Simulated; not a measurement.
# Os4H12, PBE: a self-consistent calculation at fixed positions

Program: an electronic-structure code (development build), plane waves with its own PAW datasets. The cell is a known structure type with other elements put in, at an estimated volume. It was generated, and needn't be a real material.

## Input

Lengths are in Å, energies in eV and positions fractional. Keys for the starting density, mixing and convergence are left out.

```yaml
crystal:
  lattice:
    - [4.03793475, 4.03793475, 0.0]
    - [0.0, 4.03793475, 4.03793475]
    - [4.03793475, 0.0, 4.03793475]
  atoms:
    - { symbol: Os, position: [0.0, 0.0, 0.0] }
    - { symbol: Os, position: [0.5, 0.5, 0.5] }
    - { symbol: Os, position: [0.25, 0.25, 0.25] }
    - { symbol: Os, position: [0.75, 0.75, 0.75] }
    - { symbol: H, position: [0.375, 0.625, 0.875] }
    - { symbol: H, position: [0.875, 0.125, 0.375] }
    - { symbol: H, position: [0.125, 0.625, 0.375] }
    - { symbol: H, position: [0.625, 0.125, 0.875] }
    - { symbol: H, position: [0.125, 0.875, 0.625] }
    - { symbol: H, position: [0.625, 0.375, 0.125] }
    - { symbol: H, position: [0.375, 0.875, 0.125] }
    - { symbol: H, position: [0.875, 0.375, 0.625] }
    - { symbol: H, position: [0.375, 0.125, 0.625] }
    - { symbol: H, position: [0.875, 0.625, 0.125] }
    - { symbol: H, position: [0.125, 0.375, 0.875] }
    - { symbol: H, position: [0.625, 0.875, 0.375] }
kpoints:
  mp_grid: { grid: [4, 4, 4], shift: [0.0, 0.0, 0.0] }
magnetization:
  spin_polarized: false
scf:
  occupations: { method: cold, width: 0.0235 }
hamiltonian:
  pseudopotentials: { kind: paw }
  xc: pbe
basis:
  ecutwfc: 420
```

## Result

- Free energy: -45710.5170 eV per cell, -2856.9073 eV per atom (its zero depends on the PAW datasets)
- Energy extrapolated to zero smearing: -45710.5157 eV per cell
- Valence electrons: 76
- k-points at the start of the run: 8
- Spin: not polarised

Electrons near each atom are the smooth valence density's integral over a sphere (radii in Å: Os 1.40, H 0.66). The spheres may overlap, only waves up to 11 Å⁻¹ are summed, and the values aren't ionic charges.

| Atom | Electrons |
|---|---|
| Os 1 | 14.32 |
| Os 2 | 14.32 |
| Os 3 | 14.32 |
| Os 4 | 14.32 |
| H 5 | 0.53 |
| H 6 | 0.53 |
| H 7 | 0.53 |
| H 8 | 0.53 |
| H 9 | 0.53 |
| H 10 | 0.53 |
| H 11 | 0.53 |
| H 12 | 0.53 |
| H 13 | 0.53 |
| H 14 | 0.53 |
| H 15 | 0.53 |
| H 16 | 0.53 |

Long-wave Fourier components of the smooth valence density, as its integral over the cell times exp(-iG·r), in electrons:

| h k l | d, Å | Re | Im |
|---|---|---|---|
| 0 1 -1 | 2.855 | 31.8 | 0.00 |
| 1 0 -1 | 2.855 | 31.8 | 0.00 |
| 1 1 2 | 2.855 | 31.8 | 0.00 |
| 1 2 1 | 2.855 | 31.8 | 0.00 |
| 1 -1 0 | 2.855 | 31.8 | 0.00 |
| 2 1 1 | 2.855 | 31.8 | 0.00 |
| 0 2 2 | 2.019 | 22.4 | 0.00 |
| 2 0 2 | 2.019 | 22.4 | 0.00 |
| 2 2 0 | 2.019 | 22.4 | 0.00 |
| 1 2 3 | 1.806 | -2.33 | 0.00 |
| 1 2 -1 | 1.806 | 2.33 | 0.00 |
| 1 3 2 | 1.806 | 2.33 | 0.00 |
| 1 -2 -1 | 1.806 | -2.33 | 0.00 |
| 1 -1 2 | 1.806 | -2.33 | 0.00 |

This state isn't known to be the ground state.
